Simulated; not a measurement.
# Sb, PBE: a self-consistent calculation at fixed positions

Program: an electronic-structure code (development build), plane waves with its own PAW datasets. The system is an isolated atom, molecule or cluster in a periodic box.

## Input

Lengths are in Å, energies in eV and positions fractional. Keys for the starting density, mixing and convergence are left out.

```yaml
crystal:
  lattice:
    - [9.186851, 0.0, 0.0]
    - [0.0, 9.319904, 0.0]
    - [0.0, 0.0, 9.082102]
  atoms:
    - { symbol: Sb, position: [0.5, 0.5, 0.5], spin: 3.0 }
kpoints:
  mp_grid: { grid: [1, 1, 1], shift: [0.0, 0.0, 0.0] }
magnetization:
  spin_polarized: true
scf:
  occupations: { method: fermi_dirac }
hamiltonian:
  pseudopotentials: { kind: paw }
  xc: pbe
basis:
  ecutwfc: 420
```

## Result

- Free energy: -6481.7893 eV per cell, -6481.7893 eV per atom (its zero depends on the PAW datasets)
- Energy extrapolated to zero smearing: -6481.7891 eV per cell
- Valence electrons: 15
- k-points at the start of the run: 1
- Spin: collinear
- Total spin moment of the cell: about 3.0 μB

Electrons near each atom are the smooth valence density's integral over a sphere (radii in Å: Sb 1.40). The spheres may overlap, only waves up to 11 Å⁻¹ are summed, and the values aren't ionic charges. The spin moments are the program's own, from other spheres that don't overlap.

| Atom | Electrons | Spin moment, μB |
|---|---|---|
| Sb 1 | 12.82 | 3.00 |

Long-wave Fourier components of the smooth valence density, as its integral over the cell times exp(-iG·r), in electrons:

| h k l | d, Å | Re | Im |
|---|---|---|---|
| 0 1 0 | 9.320 | -14.0 | 0.00 |
| 1 0 0 | 9.187 | -14.0 | 0.00 |
| 0 0 1 | 9.082 | -13.9 | 0.00 |
| 1 1 0 | 6.543 | 13.1 | 0.00 |
| 1 -1 0 | 6.543 | 13.1 | 0.00 |
| 0 1 1 | 6.505 | 13.0 | 0.00 |
| 0 1 -1 | 6.505 | 13.0 | 0.00 |
| 1 0 1 | 6.459 | 13.0 | 0.00 |
| 1 0 -1 | 6.459 | 13.0 | 0.00 |
| 1 1 1 | 5.309 | -12.2 | 0.00 |
| 1 1 -1 | 5.309 | -12.2 | 0.00 |
| 1 -1 1 | 5.309 | -12.2 | 0.00 |
| 1 -1 -1 | 5.309 | -12.2 | 0.00 |
| 0 2 0 | 4.660 | 11.6 | 0.00 |

This state isn't known to be the ground state.
